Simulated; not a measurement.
# Sm2Se6Yb2, r2SCAN: a self-consistent calculation at fixed positions

Program: an electronic-structure code (development build), plane waves with its own PAW datasets. The cell is a known structure type with other elements put in, at an estimated volume. It was generated, and needn't be a real material.

## Input

Lengths are in Å, energies in eV and positions fractional. Keys for the starting density, mixing and convergence are left out.

```yaml
crystal:
  lattice:
    - [3.993534, 0.0, 0.0]
    - [1.996767, -6.491283, 0.0]
    - [0.0, 0.0, -9.814753]
  atoms:
    - { symbol: Sm, position: [0.74829, 0.50342, 0.75] }
    - { symbol: Sm, position: [0.25171, 0.49658, 0.25] }
    - { symbol: Se, position: [0.35599, 0.28802, 0.93736] }
    - { symbol: Se, position: [0.64401, 0.71198, 0.43736] }
    - { symbol: Se, position: [0.64401, 0.71198, 0.06264] }
    - { symbol: Se, position: [0.35599, 0.28802, 0.56264] }
    - { symbol: Yb, position: [0.0, 0.0, 0.0] }
    - { symbol: Yb, position: [0.0, 0.0, 0.5] }
    - { symbol: Se, position: [0.08671, 0.82658, 0.75] }
    - { symbol: Se, position: [0.91329, 0.17342, 0.25] }
kpoints:
  mp_grid: { grid: [5, 3, 2], shift: [0.5, 0.5, 0.5] }
magnetization:
  spin_polarized: false
scf:
  occupations: { method: gaussian, width: 0.0852 }
  lower_state_search: standard
hamiltonian:
  pseudopotentials: { kind: paw }
  xc: r2scan
basis:
  ecutwfc: 500
```

## Result

- Free energy: -77005.6211 eV per cell, -7700.5621 eV per atom (its zero depends on the PAW datasets)
- Energy extrapolated to zero smearing: -77005.5773 eV per cell
- Valence electrons: 176
- k-points at the start of the run: 15 (the crystal's symmetry wasn't imposed)
- Spin: not polarised

Electrons near each atom are the smooth valence density's integral over a sphere (radii in Å: Sm 1.40, Se 1.40, Yb 1.40). The spheres may overlap, only waves up to 11 Å⁻¹ are summed, and the values aren't ionic charges.

| Atom | Electrons |
|---|---|
| Sm 1 | 13.56 |
| Sm 2 | 13.56 |
| Se 3 | 15.12 |
| Se 4 | 15.11 |
| Se 5 | 15.12 |
| Se 6 | 15.11 |
| Yb 7 | 22.07 |
| Yb 8 | 22.07 |
| Se 9 | 15.19 |
| Se 10 | 15.19 |

Long-wave Fourier components of the smooth valence density, as its integral over the cell times exp(-iG·r), in electrons:

| h k l | d, Å | Re | Im |
|---|---|---|---|
| 0 1 0 | 6.491 | 16.0 | 0.00 |
| 0 1 1 | 5.414 | -4.60 | 0.00 |
| 0 1 -1 | 5.414 | 4.58 | 0.00 |
| 0 0 2 | 4.907 | 27.5 | 0.00 |
| 0 1 2 | 3.915 | 38.5 | 0.00 |
| 0 1 -2 | 3.915 | 38.4 | 0.00 |
| 1 0 0 | 3.817 | 27.1 | 0.00 |
| 1 1 0 | 3.817 | 27.1 | 0.00 |
| 1 0 1 | 3.558 | 7.28 | 0.00 |
| 1 0 -1 | 3.558 | -7.27 | 0.00 |
| 1 1 1 | 3.558 | -7.28 | 0.00 |
| 1 1 -1 | 3.558 | 7.28 | 0.00 |
| 0 2 0 | 3.246 | -1.19 | 0.00 |
| 0 2 1 | 3.082 | -25.3 | 0.00 |

This state isn't known to be the ground state.
